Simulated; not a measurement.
# Cl6C3Si3, PBE: a self-consistent calculation at fixed positions

Program: an electronic-structure code (development build), plane waves with its own PAW datasets. The cell is a known structure type with other elements put in, then strained and with its atoms displaced. It was generated, and needn't be a real material.

## Input

Lengths are in Å, energies in eV and positions fractional. Keys for the starting density, mixing and convergence are left out.

```yaml
crystal:
  lattice:
    - [4.635489, 2.652252, 3.606768]
    - [-4.622365, 2.674711, 3.573221]
    - [0.026012, -5.32338, 3.587334]
  atoms:
    - { symbol: Cl, position: [0.389479, 0.860087, 0.716642] }
    - { symbol: Cl, position: [0.73191, 0.417725, 0.844131] }
    - { symbol: Cl, position: [0.849216, 0.74085, 0.404292] }
    - { symbol: C, position: [0.813096, 0.067466, 0.120837] }
    - { symbol: C, position: [0.115946, 0.813822, 0.066461] }
    - { symbol: C, position: [0.061001, 0.105639, 0.81568] }
    - { symbol: Cl, position: [0.590003, 0.150999, 0.265882] }
    - { symbol: Cl, position: [0.262454, 0.605658, 0.139968] }
    - { symbol: Cl, position: [0.140642, 0.258546, 0.593261] }
    - { symbol: Si, position: [0.174288, 0.928977, 0.873614] }
    - { symbol: Si, position: [0.863112, 0.193928, 0.933882] }
    - { symbol: Si, position: [0.939251, 0.872124, 0.176252] }
kpoints:
  mp_grid: { grid: [3, 3, 3], shift: [0.0, 0.0, 0.0] }
magnetization:
  spin_polarized: false
scf:
  occupations: { method: fermi_dirac }
  lower_state_search: "off"
hamiltonian:
  pseudopotentials: { kind: paw }
  xc: pbe
basis:
  ecutwfc: 420
```

## Result

- Free energy: -9125.9019 eV per cell, -760.4918 eV per atom (its zero depends on the PAW datasets)
- Energy extrapolated to zero smearing: -9125.9019 eV per cell
- Valence electrons: 66
- k-points at the start of the run: 14
- Spin: not polarised

Electrons near each atom are the smooth valence density's integral over a sphere (radii in Å: Cl 1.28, C 1.06, Si 1.40). The spheres may overlap, only waves up to 11 Å⁻¹ are summed, and the values aren't ionic charges.

| Atom | Electrons |
|---|---|
| Cl 1 | 6.50 |
| Cl 2 | 6.48 |
| Cl 3 | 6.49 |
| C 4 | 4.63 |
| C 5 | 4.93 |
| C 6 | 4.68 |
| Cl 7 | 6.28 |
| Cl 8 | 6.38 |
| Cl 9 | 6.27 |
| Si 10 | 6.59 |
| Si 11 | 6.01 |
| Si 12 | 6.44 |

Long-wave Fourier components of the smooth valence density, as its integral over the cell times exp(-iG·r), in electrons:

| h k l | d, Å | Re | Im |
|---|---|---|---|
| 1 0 0 | 6.438 | 9.99 | -0.22 |
| 0 1 0 | 6.417 | 10.1 | 0.65 |
| 0 0 1 | 6.412 | 8.82 | 0.11 |
| 1 -1 0 | 4.629 | -3.86 | -1.28 |
| 0 1 -1 | 4.625 | -4.41 | 0.94 |
| 1 0 -1 | 4.606 | -3.39 | -0.76 |
| 1 0 1 | 4.483 | 8.96 | 0.80 |
| 1 1 0 | 4.465 | 9.39 | 0.06 |
| 0 1 1 | 4.452 | 7.57 | 0.51 |
| 1 -1 1 | 3.768 | -5.72 | 1.16 |
| 1 1 -1 | 3.745 | -6.69 | 1.74 |
| 1 -1 -1 | 3.739 | -7.00 | -1.86 |
| 1 1 1 | 3.589 | 38.9 | 1.87 |
| 2 0 0 | 3.219 | -6.51 | -1.43 |

This state isn't known to be the ground state.
